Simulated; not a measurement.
# InKRb2F6, PBE: a self-consistent calculation at fixed positions

Program: an electronic-structure code (development build), plane waves with its own PAW datasets. The cell is strained, with displaced atoms. It was generated, and needn't be a real material.

## Input

Lengths are in Å, energies in eV and positions fractional. Keys for the starting density, mixing and convergence are left out.

```yaml
crystal:
  lattice:
    - [-0.042079, 6.561232, -0.052387]
    - [6.554536, -0.042079, 0.0579]
    - [3.215197, 3.296701, -4.69435]
  atoms:
    - { symbol: In, position: [0.010167, 0.009632, 0.975777] }
    - { symbol: K, position: [0.513135, 0.491031, 0.007633] }
    - { symbol: Rb, position: [0.756416, 0.257386, 0.503716] }
    - { symbol: Rb, position: [0.253235, 0.741276, 0.518026] }
    - { symbol: F, position: [0.254303, 0.820923, 0.006489] }
    - { symbol: F, position: [0.792035, 0.738752, 0.997055] }
    - { symbol: F, position: [0.760018, 0.215084, 0.977817] }
    - { symbol: F, position: [0.205585, 0.269143, 0.991771] }
    - { symbol: F, position: [0.218903, 0.210549, 0.584859] }
    - { symbol: F, position: [0.783972, 0.761969, 0.427224] }
kpoints:
  mp_grid: { grid: [4, 4, 4], shift: [0.5, 0.5, 0.0] }
magnetization:
  spin_polarized: false
scf:
  occupations: { method: fermi_dirac }
  lower_state_search: "off"
hamiltonian:
  pseudopotentials: { kind: paw }
  xc: pbe
basis:
  ecutwfc: 420
```

## Result

- Free energy: -18530.3956 eV per cell, -1853.0396 eV per atom (its zero depends on the PAW datasets)
- Energy extrapolated to zero smearing: -18530.3956 eV per cell
- Valence electrons: 82
- k-points at the start of the run: 32
- Spin: not polarised

Electrons near each atom are the smooth valence density's integral over a sphere (radii in Å: In 1.40, K 1.40, Rb 1.40, F 0.96). The spheres may overlap, only waves up to 11 Å⁻¹ are summed, and the values aren't ionic charges.

| Atom | Electrons |
|---|---|
| In 1 | 11.89 |
| K 2 | 7.90 |
| Rb 3 | 7.43 |
| Rb 4 | 7.43 |
| F 5 | 6.70 |
| F 6 | 6.69 |
| F 7 | 6.69 |
| F 8 | 6.68 |
| F 9 | 6.79 |
| F 10 | 6.68 |

Long-wave Fourier components of the smooth valence density, as its integral over the cell times exp(-iG·r), in electrons:

| h k l | d, Å | Re | Im |
|---|---|---|---|
| 0 1 0 | 5.419 | 7.67 | -1.27 |
| 1 0 1 | 5.418 | 10.3 | 1.70 |
| 1 0 0 | 5.339 | 9.81 | -0.04 |
| 0 1 1 | 5.331 | 12.0 | 0.66 |
| 0 0 1 | 4.696 | 18.7 | 3.52 |
| 1 -1 0 | 4.666 | 16.9 | -2.21 |
| 1 1 1 | 4.607 | 16.1 | -0.08 |
| 1 -1 1 | 3.350 | 12.1 | 0.00 |
| 1 1 0 | 3.291 | 11.4 | -3.76 |
| 1 1 2 | 3.287 | 12.0 | -1.98 |
| 2 0 1 | 3.280 | 12.7 | -2.81 |
| 0 2 1 | 3.277 | 14.3 | 3.25 |
| 1 -1 -1 | 3.272 | 13.1 | -1.06 |
| 0 1 -1 | 2.844 | -2.24 | -3.15 |

This state isn't known to be the ground state.
